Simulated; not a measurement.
# As4BrO6K, r2SCAN: a self-consistent calculation at fixed positions

Program: an electronic-structure code (development build), plane waves with its own PAW datasets. The cell is strained, with displaced atoms. It was generated, and needn't be a real material.

## Input

Lengths are in Å, energies in eV and positions fractional. Keys for the starting density, mixing and convergence are left out.

```yaml
crystal:
  lattice:
    - [2.672648, 4.657518, -0.006894]
    - [-2.674213, 4.658421, -0.039265]
    - [0.055203, -0.045447, 9.263996]
  atoms:
    - { symbol: As, position: [0.336388, 0.334119, 0.199304] }
    - { symbol: As, position: [0.722825, 0.599699, 0.200343] }
    - { symbol: As, position: [0.334343, 0.370092, 0.773861] }
    - { symbol: As, position: [0.648726, 0.66592, 0.789795] }
    - { symbol: Br, position: [0.030201, 0.971582, 0.992462] }
    - { symbol: O, position: [0.46767, 0.510356, 0.321619] }
    - { symbol: O, position: [0.517566, 0.983343, 0.310901] }
    - { symbol: O, position: [0.960806, 0.504374, 0.317472] }
    - { symbol: O, position: [0.038194, 0.48955, 0.691573] }
    - { symbol: O, position: [0.48574, 0.987903, 0.691722] }
    - { symbol: O, position: [0.543782, 0.475608, 0.681195] }
    - { symbol: K, position: [0.99103, 0.012843, 0.484967] }
kpoints:
  mp_grid: { grid: [4, 4, 2], shift: [0.5, 0.0, 0.0] }
magnetization:
  spin_polarized: false
scf:
  occupations: { method: fermi_dirac }
  lower_state_search: "off"
hamiltonian:
  pseudopotentials: { kind: paw }
  xc: r2scan
basis:
  ecutwfc: 500
```

## Result

- Free energy: -27203.1892 eV per cell, -2266.9324 eV per atom (its zero depends on the PAW datasets)
- Energy extrapolated to zero smearing: -27203.1892 eV per cell
- Valence electrons: 112
- k-points at the start of the run: 16
- Spin: not polarised

Electrons near each atom are the smooth valence density's integral over a sphere (radii in Å: As 1.40, Br 1.40, O 0.95, K 1.40). The spheres may overlap, only waves up to 11 Å⁻¹ are summed, and the values aren't ionic charges.

| Atom | Electrons |
|---|---|
| As 1 | 14.31 |
| As 2 | 15.24 |
| As 3 | 15.83 |
| As 4 | 15.02 |
| Br 5 | 6.04 |
| O 6 | 5.68 |
| O 7 | 5.60 |
| O 8 | 5.94 |
| O 9 | 5.94 |
| O 10 | 5.77 |
| O 11 | 5.93 |
| K 12 | 7.78 |

Long-wave Fourier components of the smooth valence density, as its integral over the cell times exp(-iG·r), in electrons:

| h k l | d, Å | Re | Im |
|---|---|---|---|
| 0 0 1 | 9.263 | -1.16 | 0.52 |
| 1 1 0 | 4.658 | -18.4 | -0.97 |
| 0 1 0 | 4.638 | -29.5 | -1.11 |
| 1 0 0 | 4.637 | -20.9 | 0.79 |
| 0 0 2 | 4.632 | -52.1 | -2.31 |
| 1 1 -1 | 4.178 | -2.68 | -2.42 |
| 0 1 -1 | 4.173 | -2.05 | 0.86 |
| 1 0 1 | 4.155 | 0.59 | -5.42 |
| 1 1 1 | 4.145 | -4.33 | 1.48 |
| 1 0 -1 | 4.137 | -6.28 | 4.88 |
| 0 1 1 | 4.122 | -7.61 | 1.82 |
| 0 1 -2 | 3.303 | 41.6 | -2.69 |
| 1 1 -2 | 3.301 | 28.9 | -4.30 |
| 1 0 2 | 3.286 | 29.8 | 0.55 |

This state isn't known to be the ground state.
